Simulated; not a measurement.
# Fe4Si2O8, PBE +U: a self-consistent calculation at fixed positions

Program: an electronic-structure code (development build), plane waves with its own PAW datasets. The cell matches entry 9005822 of the Crystallography Open Database, at 0.983 times its volume per atom.

## Input

Lengths are in Å, energies in eV and positions fractional. Keys for the starting density, mixing and convergence are left out.

```yaml
crystal:
  lattice:
    - [0.0, 4.09583855, 4.09583855]
    - [4.09583855, 0.0, 4.09583855]
    - [4.09583855, 4.09583855, 0.0]
  atoms:
    - { symbol: Fe, position: [0.625, 0.625, 0.625], spin: 4.0 }
    - { symbol: Fe, position: [0.125, 0.625, 0.625], spin: 4.0 }
    - { symbol: Fe, position: [0.625, 0.625, 0.125], spin: 4.0 }
    - { symbol: Fe, position: [0.625, 0.125, 0.625], spin: -4.0 }
    - { symbol: Si, position: [0.0, 0.0, 0.0] }
    - { symbol: Si, position: [0.25, 0.25, 0.25] }
    - { symbol: O, position: [0.3658, 0.3658, 0.3658] }
    - { symbol: O, position: [0.3474, 0.8842, 0.8842] }
    - { symbol: O, position: [0.3658, 0.3658, 0.9026] }
    - { symbol: O, position: [0.8842, 0.3474, 0.8842] }
    - { symbol: O, position: [0.9026, 0.3658, 0.3658] }
    - { symbol: O, position: [0.8842, 0.8842, 0.8842] }
    - { symbol: O, position: [0.3658, 0.9026, 0.3658] }
    - { symbol: O, position: [0.8842, 0.8842, 0.3474] }
kpoints:
  mp_grid: { grid: [4, 4, 4], shift: [0.0, 0.0, 0.0] }
magnetization:
  spin_polarized: true
scf:
  occupations: { method: fermi_dirac }
hamiltonian:
  pseudopotentials: { kind: paw }
  xc: pbe
  hubbard:
    projectors: all-electron-ortho-atomic
    sites: [{ species: Fe, l: d, u_eff: 1.7 }]
basis:
  ecutwfc: 420
```

## Result

- Free energy: -23734.1784 eV per cell, -1695.2985 eV per atom (its zero depends on the PAW datasets)
- Energy extrapolated to zero smearing: -23734.1772 eV per cell
- Valence electrons: 120
- k-points at the start of the run: 36 (the crystal's symmetry wasn't imposed)
- Spin: collinear
- Total spin moment of the cell: about 8.0 μB

Electrons near each atom are the smooth valence density's integral over a sphere (radii in Å: Fe 1.40, Si 1.40, O 0.95). The spheres may overlap, only waves up to 11 Å⁻¹ are summed, and the values aren't ionic charges. The spin moments are the program's own, from other spheres that don't overlap.

| Atom | Electrons | Spin moment, μB |
|---|---|---|
| Fe 1 | 15.53 | 3.41 |
| Fe 2 | 15.53 | 3.41 |
| Fe 3 | 15.53 | 3.41 |
| Fe 4 | 15.53 | -3.37 |
| Si 5 | 6.99 | 0.01 |
| Si 6 | 6.99 | 0.01 |
| O 7 | 5.86 | 0.04 |
| O 8 | 5.86 | 0.04 |
| O 9 | 5.86 | 0.04 |
| O 10 | 5.86 | 0.11 |
| O 11 | 5.86 | 0.04 |
| O 12 | 5.86 | 0.04 |
| O 13 | 5.86 | 0.11 |
| O 14 | 5.86 | 0.04 |

Long-wave Fourier components of the smooth valence density, as its integral over the cell times exp(-iG·r), in electrons:

| h k l | d, Å | Re | Im |
|---|---|---|---|
| 0 0 1 | 4.729 | -14.4 | 14.4 |
| 0 1 0 | 4.729 | -14.4 | 14.4 |
| 1 0 0 | 4.729 | -14.4 | 14.4 |
| 1 1 1 | 4.729 | -14.4 | -14.4 |
| 0 1 1 | 4.096 | 0.00 | -0.05 |
| 1 0 1 | 4.096 | 0.00 | 0.05 |
| 1 1 0 | 4.096 | 0.00 | -0.05 |
| 0 1 -1 | 2.896 | 2.19 | 0.00 |
| 1 0 -1 | 2.896 | 2.24 | 0.00 |
| 1 1 2 | 2.896 | 2.24 | 0.00 |
| 1 2 1 | 2.896 | 2.19 | 0.00 |
| 1 -1 0 | 2.896 | 2.20 | 0.00 |
| 2 1 1 | 2.896 | 2.24 | 0.00 |
| 0 1 2 | 2.470 | 15.3 | 15.3 |

This state isn't known to be the ground state.
